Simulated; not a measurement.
# O6Ba2MoCo, a composed functional: a self-consistent calculation at fixed positions

Program: an electronic-structure code (development build), plane waves with its own PAW datasets. The cell is a slab in vacuum. It was generated, and needn't be a real material.

## Input

Lengths are in Å, energies in eV and positions fractional. Keys for the starting density, mixing and convergence are left out.

```yaml
crystal:
  lattice:
    - [5.753542, 0.0, 0.0]
    - [2.9171, -4.993685, 0.0]
    - [0.0, 0.0, 14.706395]
  atoms:
    - { symbol: O, position: [0.481489, 0.608429, 0.269792] }
    - { symbol: O, position: [0.413541, 0.827896, 0.112894] }
    - { symbol: O, position: [0.833259, 0.883161, 0.119115] }
    - { symbol: O, position: [0.054947, 0.529704, 0.277771] }
    - { symbol: O, position: [0.845998, 0.392126, 0.119923] }
    - { symbol: O, position: [0.531456, 0.03925, 0.265482] }
    - { symbol: Ba, position: [0.375479, 0.423728, 0.11238] }
    - { symbol: Ba, position: [0.005196, 0.073779, 0.281506] }
    - { symbol: Mo, position: [0.695061, 0.726587, 0.203358] }
    - { symbol: Co, position: [0.030443, 0.075109, 0.03313] }
kpoints:
  mp_grid: { grid: [4, 4, 1], shift: [0.5, 0.5, 0.0] }
magnetization:
  spin_polarized: false
scf:
  occupations: { method: fermi_dirac }
  lower_state_search: "off"
hamiltonian:
  pseudopotentials: { kind: paw }
  xc: { exchange: pbe, correlation: vwn5 }
basis:
  ecutwfc: 420
```

## Result

- Free energy: -25641.6775 eV per cell, -2564.1678 eV per atom (its zero depends on the PAW datasets)
- Energy extrapolated to zero smearing: -25641.4928 eV per cell
- Valence electrons: 87
- k-points at the start of the run: 8
- Spin: not polarised

Electrons near each atom are the smooth valence density's integral over a sphere (radii in Å: O 0.95, Ba 1.40, Mo 1.40, Co 1.39). The spheres may overlap, only waves up to 11 Å⁻¹ are summed, and the values aren't ionic charges.

| Atom | Electrons |
|---|---|
| O 1 | 5.64 |
| O 2 | 5.67 |
| O 3 | 5.66 |
| O 4 | 5.54 |
| O 5 | 5.64 |
| O 6 | 5.70 |
| Ba 7 | 7.41 |
| Ba 8 | 7.35 |
| Mo 9 | 13.50 |
| Co 10 | 16.02 |

Long-wave Fourier components of the smooth valence density, as its integral over the cell times exp(-iG·r), in electrons:

| h k l | d, Å | Re | Im |
|---|---|---|---|
| 0 0 1 | 14.706 | 36.4 | -61.7 |
| 0 0 2 | 7.353 | -17.1 | -31.0 |
| 1 1 0 | 5.003 | 4.19 | -14.5 |
| 0 1 0 | 4.994 | 9.59 | 6.37 |
| 1 0 0 | 4.968 | 8.22 | 7.59 |
| 0 0 3 | 4.902 | 0.75 | -0.27 |
| 1 1 1 | 4.736 | 2.46 | -4.71 |
| 1 1 -1 | 4.736 | 16.5 | -15.1 |
| 0 1 1 | 4.729 | 20.4 | -2.03 |
| 0 1 -1 | 4.729 | -0.27 | -1.59 |
| 1 0 1 | 4.707 | 18.5 | 3.85 |
| 1 0 -1 | 4.707 | 0.92 | -0.10 |
| 1 1 2 | 4.136 | 11.7 | -4.53 |
| 1 1 -2 | 4.136 | 23.6 | -3.14 |

This state isn't known to be the ground state.
